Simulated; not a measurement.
# La6Ga8Ni8, a composed functional: a self-consistent calculation at fixed positions

Program: an electronic-structure code (development build), plane waves with its own PAW datasets. The cell is disordered. It was generated, and needn't be a real material.

## Input

Lengths are in Å, energies in eV and positions fractional. Keys for the starting density, mixing and convergence are left out.

```yaml
crystal:
  lattice:
    - [8.03481, -0.694624, -0.669008]
    - [-0.140501, 7.033689, -0.188884]
    - [0.809304, 0.256159, 7.356992]
  atoms:
    - { symbol: La, position: [0.529256, 0.353285, 0.480334] }
    - { symbol: La, position: [0.935363, 0.949348, 0.144512] }
    - { symbol: La, position: [0.202378, 0.635432, 0.038391] }
    - { symbol: La, position: [0.340593, 0.829112, 0.422508] }
    - { symbol: La, position: [0.568171, 0.141886, 0.878181] }
    - { symbol: La, position: [0.834943, 0.395796, 0.134804] }
    - { symbol: Ga, position: [0.873926, 0.528613, 0.655315] }
    - { symbol: Ga, position: [0.295827, 0.174026, 0.23553] }
    - { symbol: Ga, position: [0.897297, 0.06728, 0.781126] }
    - { symbol: Ga, position: [0.989362, 0.247391, 0.438596] }
    - { symbol: Ga, position: [0.717359, 0.830459, 0.644457] }
    - { symbol: Ga, position: [0.223688, 0.038216, 0.92631] }
    - { symbol: Ga, position: [0.669144, 0.012173, 0.385576] }
    - { symbol: Ga, position: [0.219897, 0.159087, 0.595677] }
    - { symbol: Ni, position: [0.664475, 0.587846, 0.86825] }
    - { symbol: Ni, position: [0.490998, 0.448571, 0.108518] }
    - { symbol: Ni, position: [0.021554, 0.624067, 0.385999] }
    - { symbol: Ni, position: [0.558265, 0.787384, 0.117159] }
    - { symbol: Ni, position: [0.722032, 0.689101, 0.357115] }
    - { symbol: Ni, position: [0.002903, 0.924299, 0.521616] }
    - { symbol: Ni, position: [0.448963, 0.764589, 0.776223] }
    - { symbol: Ni, position: [0.07469, 0.354109, 0.788592] }
kpoints:
  mp_grid: { grid: [3, 3, 3], shift: [0.5, 0.0, 0.5] }
magnetization:
  spin_polarized: false
scf:
  occupations: { method: fermi_dirac, width: 0.0356 }
  lower_state_search: "off"
hamiltonian:
  pseudopotentials: { kind: paw }
  xc: { exchange: { slater: 0.25, rpbe: 0.75 }, correlation: pbe }
basis:
  ecutwfc: 420
```

## Result

- Free energy: -113817.1526 eV per cell, -5173.5069 eV per atom (its zero depends on the PAW datasets)
- Energy extrapolated to zero smearing: -113817.1140 eV per cell
- Valence electrons: 314
- k-points at the start of the run: 14
- Spin: not polarised

Electrons near each atom are the smooth valence density's integral over a sphere (radii in Å: La 1.40, Ga 1.40, Ni 1.38). The spheres may overlap, only waves up to 11 Å⁻¹ are summed, and the values aren't ionic charges.

| Atom | Electrons |
|---|---|
| La 1 | 8.37 |
| La 2 | 8.46 |
| La 3 | 8.35 |
| La 4 | 8.38 |
| La 5 | 8.37 |
| La 6 | 8.41 |
| Ga 7 | 12.17 |
| Ga 8 | 12.13 |
| Ga 9 | 12.34 |
| Ga 10 | 12.25 |
| Ga 11 | 12.57 |
| Ga 12 | 12.18 |
| Ga 13 | 12.37 |
| Ga 14 | 12.43 |
| Ni 15 | 17.78 |
| Ni 16 | 17.71 |
| Ni 17 | 17.74 |
| Ni 18 | 17.64 |
| Ni 19 | 17.84 |
| Ni 20 | 17.90 |
| Ni 21 | 17.61 |
| Ni 22 | 17.63 |

Long-wave Fourier components of the smooth valence density, as its integral over the cell times exp(-iG·r), in electrons:

| h k l | d, Å | Re | Im |
|---|---|---|---|
| 1 0 0 | 8.047 | 4.48 | 25.4 |
| 0 0 1 | 7.404 | -16.4 | 5.32 |
| 0 1 0 | 7.000 | 2.04 | 28.1 |
| 1 -1 0 | 5.575 | 46.7 | 11.8 |
| 1 0 1 | 5.515 | -46.0 | 2.42 |
| 1 0 -1 | 5.384 | -50.2 | -26.2 |
| 0 1 1 | 5.107 | -11.8 | 1.08 |
| 0 1 -1 | 5.066 | -29.5 | -11.2 |
| 1 1 0 | 5.030 | -29.6 | -48.0 |
| 1 -1 1 | 4.475 | -20.6 | 8.54 |
| 1 -1 -1 | 4.432 | 21.8 | 12.0 |
| 1 1 1 | 4.202 | 53.6 | -21.0 |
| 1 1 -1 | 4.120 | -9.82 | -21.0 |
| 2 0 0 | 4.023 | 29.3 | -22.8 |

This state isn't known to be the ground state.
